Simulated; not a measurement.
# Mg4Pt2Si, HSE06: a self-consistent calculation at fixed positions

Program: an electronic-structure code (development build), plane waves with its own PAW datasets. The cell is a crystal's, with a point defect. It was generated, and needn't be a real material.

## Input

Lengths are in Å, energies in eV and positions fractional. Keys for the starting density, mixing and convergence are left out.

```yaml
crystal:
  lattice:
    - [2.135314, 3.606938, -0.004772]
    - [-2.235018, 3.664502, -0.059486]
    - [0.109866, -0.074496, 8.83548]
  atoms:
    - { symbol: Mg, position: [0.349678, 0.309238, 0.572283] }
    - { symbol: Mg, position: [0.644605, 0.662878, 0.075691] }
    - { symbol: Mg, position: [0.340355, 0.315325, 0.922749] }
    - { symbol: Mg, position: [0.66047, 0.670952, 0.424836] }
    - { symbol: Pt, position: [0.326349, 0.311674, 0.259416] }
    - { symbol: Pt, position: [0.657638, 0.655887, 0.746558] }
    - { symbol: Si, position: [0.973332, 0.988764, 0.253147] }
kpoints:
  mp_grid: { grid: [3, 3, 1], shift: [0, 0, 0] }
magnetization:
  spin_polarized: false
scf:
  occupations: { method: fermi_dirac }
hamiltonian:
  pseudopotentials: { kind: paw }
  xc: hse06
basis:
  ecutwfc: 420
```

## Result

The hybrid ran on the mesh above. Its free energy and density were then corrected to a 5×5×2 mesh, by adding the change that a PBE run showed between the two meshes.

- Free energy: -33386.0858 eV per cell, -4769.4408 eV per atom (its zero depends on the PAW datasets)
- Valence electrons: 80
- k-points at the start of the run: 5
- Spin: not polarised

Electrons near each atom are the smooth valence density's integral over a sphere (radii in Å: Mg 1.40, Pt 1.40, Si 1.40). The spheres may overlap, only waves up to 11 Å⁻¹ are summed, and the values aren't ionic charges.

| Atom | Electrons |
|---|---|
| Mg 1 | 8.95 |
| Mg 2 | 9.03 |
| Mg 3 | 8.89 |
| Mg 4 | 9.10 |
| Pt 5 | 17.21 |
| Pt 6 | 16.85 |
| Si 7 | 3.45 |

Long-wave Fourier components of the smooth valence density, as its integral over the cell times exp(-iG·r), in electrons:

| h k l | d, Å | Re | Im |
|---|---|---|---|
| 0 0 1 | 8.832 | -1.59 | -3.42 |
| 0 0 2 | 4.416 | -11.2 | 1.43 |
| 0 1 0 | 3.789 | -24.1 | -1.92 |
| 1 0 0 | 3.701 | -28.9 | -0.38 |
| 1 1 0 | 3.634 | -26.4 | -2.82 |
| 0 1 -1 | 3.521 | 9.35 | 3.40 |
| 0 1 1 | 3.445 | -9.28 | -2.35 |
| 1 0 1 | 3.429 | -9.26 | -2.45 |
| 1 0 -1 | 3.398 | 9.79 | 2.20 |
| 1 1 -1 | 3.381 | -7.46 | -1.85 |
| 1 1 1 | 3.341 | 10.2 | 0.09 |
| 0 0 3 | 2.944 | 1.95 | 0.82 |
| 0 1 -2 | 2.919 | 0.09 | 0.60 |
| 1 0 2 | 2.854 | 1.84 | 0.52 |

This state isn't known to be the ground state.
